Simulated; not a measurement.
# Tl3Sm3Mg3, PBE: a self-consistent calculation at fixed positions

Program: an electronic-structure code (development build), plane waves with its own PAW datasets. The cell is strained, with displaced atoms. It was generated, and needn't be a real material.

## Input

Lengths are in Å, energies in eV and positions fractional. Keys for the starting density, mixing and convergence are left out.

```yaml
crystal:
  lattice:
    - [3.860359, 6.208292, -0.028262]
    - [-3.817797, 6.183719, 0.027989]
    - [-0.034472, -9.7e-05, 4.736431]
  atoms:
    - { symbol: Tl, position: [0.306956, 0.304031, 0.482444] }
    - { symbol: Tl, position: [0.65877, 0.662619, 0.489873] }
    - { symbol: Tl, position: [0.003906, 0.995365, 0.022302] }
    - { symbol: Sm, position: [0.574434, 0.424032, 0.035439] }
    - { symbol: Sm, position: [0.400734, 0.994444, 0.908722] }
    - { symbol: Sm, position: [0.012446, 0.581063, 0.025038] }
    - { symbol: Mg, position: [0.242986, 0.746157, 0.506914] }
    - { symbol: Mg, position: [0.762263, 0.985859, 0.505543] }
    - { symbol: Mg, position: [0.009829, 0.214537, 0.499981] }
kpoints:
  mp_grid: { grid: [3, 3, 4], shift: [0.0, 0.5, 0.0] }
magnetization:
  spin_polarized: false
scf:
  occupations: { method: fermi_dirac }
  lower_state_search: "off"
hamiltonian:
  pseudopotentials: { kind: paw }
  xc: pbe
basis:
  ecutwfc: 420
```

## Result

- Free energy: -64825.1342 eV per cell, -7202.7927 eV per atom (its zero depends on the PAW datasets)
- Energy extrapolated to zero smearing: -64823.9039 eV per cell
- Valence electrons: 117
- k-points at the start of the run: 19
- Spin: not polarised

Electrons near each atom are the smooth valence density's integral over a sphere (radii in Å: Tl 1.40, Sm 1.40, Mg 1.40). The spheres may overlap, only waves up to 11 Å⁻¹ are summed, and the values aren't ionic charges.

| Atom | Electrons |
|---|---|
| Tl 1 | 11.58 |
| Tl 2 | 11.54 |
| Tl 3 | 11.56 |
| Sm 4 | 13.69 |
| Sm 5 | 13.79 |
| Sm 6 | 13.71 |
| Mg 7 | 9.02 |
| Mg 8 | 9.00 |
| Mg 9 | 9.13 |

Long-wave Fourier components of the smooth valence density, as its integral over the cell times exp(-iG·r), in electrons:

| h k l | d, Å | Re | Im |
|---|---|---|---|
| 1 0 0 | 6.546 | 1.64 | -4.86 |
| 0 1 0 | 6.507 | 2.01 | 1.21 |
| 1 1 0 | 6.196 | -0.37 | -2.76 |
| 0 0 1 | 4.736 | -1.43 | -0.45 |
| 1 0 -1 | 3.860 | -2.36 | 4.56 |
| 0 1 1 | 3.852 | -3.99 | 9.86 |
| 1 -1 0 | 3.839 | 9.56 | -4.23 |
| 1 0 1 | 3.815 | 5.42 | -5.08 |
| 0 1 -1 | 3.807 | -1.58 | -8.18 |
| 1 1 1 | 3.763 | 8.69 | -3.28 |
| 1 1 -1 | 3.763 | 0.17 | 7.48 |
| 2 1 0 | 3.648 | 3.56 | 10.9 |
| 1 2 0 | 3.627 | 2.94 | -2.57 |
| 2 0 0 | 3.273 | 9.08 | -2.88 |

This state isn't known to be the ground state.
